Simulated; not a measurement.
# La2CaF8Hf, r2SCAN: a self-consistent calculation at fixed positions

Program: an electronic-structure code (development build), plane waves with its own PAW datasets. The cell is a known structure type with other elements put in, at an estimated volume. It was generated, and needn't be a real material.

## Input

Lengths are in Å, energies in eV and positions fractional. Keys for the starting density, mixing and convergence are left out.

```yaml
crystal:
  lattice:
    - [0.0, 5.578131, 0.0]
    - [5.578131, 0.0, 0.0]
    - [2.789065, 2.789065, -5.748655]
  atoms:
    - { symbol: La, position: [0.5, 0.5, 0.0] }
    - { symbol: Ca, position: [0.0, 0.0, 0.0] }
    - { symbol: F, position: [0.557, 0.6979, 0.1796] }
    - { symbol: F, position: [0.3021, 0.7366, 0.8204] }
    - { symbol: F, position: [0.2634, 0.1225, 0.1796] }
    - { symbol: F, position: [0.8775, 0.443, 0.8204] }
    - { symbol: F, position: [0.0072, 0.609, 0.3592] }
    - { symbol: F, position: [0.391, 0.3664, 0.6408] }
    - { symbol: F, position: [0.6336, 0.0318, 0.3592] }
    - { symbol: F, position: [0.9682, 0.9928, 0.6408] }
    - { symbol: Hf, position: [0.25, 0.75, 0.5] }
    - { symbol: La, position: [0.75, 0.25, 0.5] }
kpoints:
  mp_grid: { grid: [4, 4, 3], shift: [0.5, 0.5, 0.5] }
magnetization:
  spin_polarized: false
scf:
  occupations: { method: fermi_dirac, width: 0.0973 }
  lower_state_search: "off"
hamiltonian:
  pseudopotentials: { kind: paw }
  xc: r2scan
basis:
  ecutwfc: 500
```

## Result

- Free energy: -36574.9154 eV per cell, -3047.9096 eV per atom (its zero depends on the PAW datasets)
- Energy extrapolated to zero smearing: -36574.8354 eV per cell
- Valence electrons: 114
- k-points at the start of the run: 24
- Spin: not polarised

Electrons near each atom are the smooth valence density's integral over a sphere (radii in Å: La 1.40, Ca 1.40, F 0.96, Hf 1.40). The spheres may overlap, only waves up to 11 Å⁻¹ are summed, and the values aren't ionic charges.

| Atom | Electrons |
|---|---|
| La 1 | 8.73 |
| Ca 2 | 8.35 |
| F 3 | 6.81 |
| F 4 | 6.81 |
| F 5 | 6.81 |
| F 6 | 6.81 |
| F 7 | 6.82 |
| F 8 | 6.82 |
| F 9 | 6.82 |
| F 10 | 6.82 |
| Hf 11 | 23.92 |
| La 12 | 8.74 |

Long-wave Fourier components of the smooth valence density, as its integral over the cell times exp(-iG·r), in electrons:

| h k l | d, Å | Re | Im |
|---|---|---|---|
| 0 0 1 | 5.749 | -20.1 | 0.00 |
| 0 1 0 | 5.019 | -0.24 | 18.5 |
| 0 1 1 | 5.019 | -0.24 | -18.5 |
| 1 0 0 | 5.019 | -0.24 | -18.5 |
| 1 0 1 | 5.019 | -0.24 | 18.5 |
| 1 -1 0 | 3.944 | -14.7 | 0.00 |
| 1 1 1 | 3.944 | -14.7 | 0.00 |
| 1 -1 -1 | 3.252 | 30.6 | 0.18 |
| 1 1 2 | 3.252 | 30.6 | 0.18 |
| 1 -1 1 | 3.252 | 30.6 | -0.18 |
| 1 1 0 | 3.252 | 30.6 | -0.18 |
| 0 1 2 | 3.159 | -4.97 | 4.13 |
| 0 1 -1 | 3.159 | -4.97 | -4.13 |
| 1 0 2 | 3.159 | -4.97 | -4.13 |

This state isn't known to be the ground state.
